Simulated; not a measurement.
# Co4F8, a composed functional: a self-consistent calculation at fixed positions

Program: an electronic-structure code (development build), plane waves with its own PAW datasets. The cell is strained, with displaced atoms. It was generated, and needn't be a real material.

## Input

Lengths are in Å, energies in eV and positions fractional. Keys for the starting density, mixing and convergence are left out.

```yaml
crystal:
  lattice:
    - [4.8748, -0.013504, -0.018162]
    - [-0.013504, 4.858949, -0.02812]
    - [-0.024617, -0.038112, 6.370701]
  atoms:
    - { symbol: Co, position: [0.97775, 0.065099, 0.011387] }
    - { symbol: Co, position: [0.003108, 0.991451, 0.515055] }
    - { symbol: Co, position: [0.45165, 0.494166, 0.240026] }
    - { symbol: Co, position: [0.572134, 0.524543, 0.776108] }
    - { symbol: F, position: [0.296325, 0.307194, 0.005912] }
    - { symbol: F, position: [0.321844, 0.295889, 0.538836] }
    - { symbol: F, position: [0.148625, 0.802594, 0.251596] }
    - { symbol: F, position: [0.161275, 0.771669, 0.731857] }
    - { symbol: F, position: [0.714815, 0.696178, 0.991373] }
    - { symbol: F, position: [0.706024, 0.746167, 0.490177] }
    - { symbol: F, position: [0.838159, 0.2205, 0.259083] }
    - { symbol: F, position: [0.8174, 0.239684, 0.753811] }
kpoints:
  mp_grid: { grid: [4, 4, 3], shift: [0.5, 0.5, 0.5] }
magnetization:
  spin_polarized: false
scf:
  occupations: { method: fermi_dirac }
  lower_state_search: "off"
hamiltonian:
  pseudopotentials: { kind: paw }
  xc: { exchange: rpbe, correlation: none }
basis:
  ecutwfc: 420
```

## Result

- Free energy: -26796.9985 eV per cell, -2233.0832 eV per atom (its zero depends on the PAW datasets)
- Energy extrapolated to zero smearing: -26796.7423 eV per cell
- Valence electrons: 124
- k-points at the start of the run: 24
- Spin: not polarised

Electrons near each atom are the smooth valence density's integral over a sphere (radii in Å: Co 1.39, F 0.96). The spheres may overlap, only waves up to 11 Å⁻¹ are summed, and the values aren't ionic charges.

| Atom | Electrons |
|---|---|
| Co 1 | 16.54 |
| Co 2 | 16.65 |
| Co 3 | 16.16 |
| Co 4 | 16.92 |
| F 5 | 6.72 |
| F 6 | 6.66 |
| F 7 | 6.68 |
| F 8 | 6.66 |
| F 9 | 6.76 |
| F 10 | 6.69 |
| F 11 | 6.69 |
| F 12 | 6.74 |

Long-wave Fourier components of the smooth valence density, as the integral over the cell of the density times exp(-iG·r), in electrons:

| h k l | d, Å | Re | Im |
|---|---|---|---|
| 0 0 1 | 6.370 | 2.62 | 1.45 |
| 1 0 0 | 4.875 | 7.43 | 4.94 |
| 0 1 0 | 4.859 | -2.90 | -3.27 |
| 1 0 -1 | 3.886 | 6.61 | 3.40 |
| 0 1 -1 | 3.885 | -4.70 | -5.22 |
| 1 0 1 | 3.857 | -11.1 | 2.56 |
| 0 1 1 | 3.841 | -8.58 | -8.39 |
| 1 -1 0 | 3.451 | 55.4 | 3.83 |
| 1 1 0 | 3.432 | 51.3 | -3.50 |
| 0 0 2 | 3.185 | -0.16 | -3.75 |
| 1 1 -1 | 3.039 | -8.12 | -4.12 |
| 1 -1 1 | 3.038 | 9.91 | 5.91 |
| 1 -1 -1 | 3.030 | -5.99 | 7.22 |
| 1 1 1 | 3.004 | 11.0 | -8.74 |

This state isn't known to be the ground state. Spin polarisation was switched off, and a magnetic state may lie much lower.
